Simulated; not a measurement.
# Ag2Hg2As2S6, PBE: a self-consistent calculation at fixed positions

Program: an electronic-structure code (development build), plane waves with its own PAW datasets. The cell matches entry 9000870 of the Crystallography Open Database, at 1.042 times its volume per atom.

## Input

Lengths are in Å, energies in eV and positions fractional. Keys for the starting density, mixing and convergence are left out.

```yaml
crystal:
  lattice:
    - [-7.83742, 0.0, 0.0]
    - [-1.431383, -5.719431, 3.04736]
    - [-1.431383, 5.719431, 3.04736]
  atoms:
    - { symbol: Ag, position: [0.75, 0.9779, 0.0221] }
    - { symbol: Ag, position: [0.25, 0.0221, 0.9779] }
    - { symbol: Hg, position: [0.2109, 0.7083, 0.3415] }
    - { symbol: Hg, position: [0.7109, 0.3415, 0.7083] }
    - { symbol: As, position: [0.7126, 0.6672, 0.3718] }
    - { symbol: As, position: [0.2126, 0.3718, 0.6672] }
    - { symbol: S, position: [0.5786, 0.4229, 0.4407] }
    - { symbol: S, position: [0.0786, 0.4407, 0.4229] }
    - { symbol: S, position: [0.0172, 0.1856, 0.7538] }
    - { symbol: S, position: [0.5172, 0.7538, 0.1856] }
    - { symbol: S, position: [0.5631, 0.0225, 0.7669] }
    - { symbol: S, position: [0.0631, 0.7669, 0.0225] }
kpoints:
  mp_grid: { grid: [3, 4, 4], shift: [0.0, 0.0, 0.0] }
magnetization:
  spin_polarized: false
scf:
  occupations: { method: fermi_dirac }
  lower_state_search: "off"
hamiltonian:
  pseudopotentials: { kind: paw }
  xc: pbe
basis:
  ecutwfc: 420
```

## Result

- Free energy: -57934.1673 eV per cell, -4827.8473 eV per atom (its zero depends on the PAW datasets)
- Energy extrapolated to zero smearing: -57934.1670 eV per cell
- Valence electrons: 144
- k-points at the start of the run: 17
- Spin: not polarised

Electrons near each atom are the smooth valence density's integral over a sphere (radii in Å: Ag 1.40, Hg 1.40, As 1.40, S 1.32). The spheres may overlap, only waves up to 11 Å⁻¹ are summed, and the values aren't ionic charges.

| Atom | Electrons |
|---|---|
| Ag 1 | 17.97 |
| Ag 2 | 17.97 |
| Hg 3 | 18.56 |
| Hg 4 | 18.56 |
| As 5 | 14.05 |
| As 6 | 14.05 |
| S 7 | 5.34 |
| S 8 | 5.34 |
| S 9 | 5.29 |
| S 10 | 5.29 |
| S 11 | 5.33 |
| S 12 | 5.33 |

Long-wave Fourier components of the smooth valence density, as its integral over the cell times exp(-iG·r), in electrons:

| h k l | d, Å | Re | Im |
|---|---|---|---|
| 0 1 -1 | 5.719 | 2.27 | 0.00 |
| 0 0 1 | 5.379 | 2.39 | 4.53 |
| 0 1 0 | 5.379 | 2.39 | 4.53 |
| 1 0 1 | 5.363 | -4.85 | 1.62 |
| 1 1 0 | 5.363 | 4.85 | -1.62 |
| 1 1 -1 | 4.452 | -6.38 | 3.05 |
| 1 -1 1 | 4.452 | 6.38 | -3.05 |
| 1 0 -1 | 3.674 | 6.21 | 0.38 |
| 1 -1 0 | 3.674 | -6.21 | -0.38 |
| 2 0 1 | 3.658 | -4.34 | 11.3 |
| 2 1 0 | 3.658 | -4.34 | 11.3 |
| 2 0 0 | 3.547 | -57.6 | -34.7 |
| 0 1 -2 | 3.232 | 56.4 | 12.0 |
| 0 2 -1 | 3.232 | 56.4 | -12.0 |

This state isn't known to be the ground state.
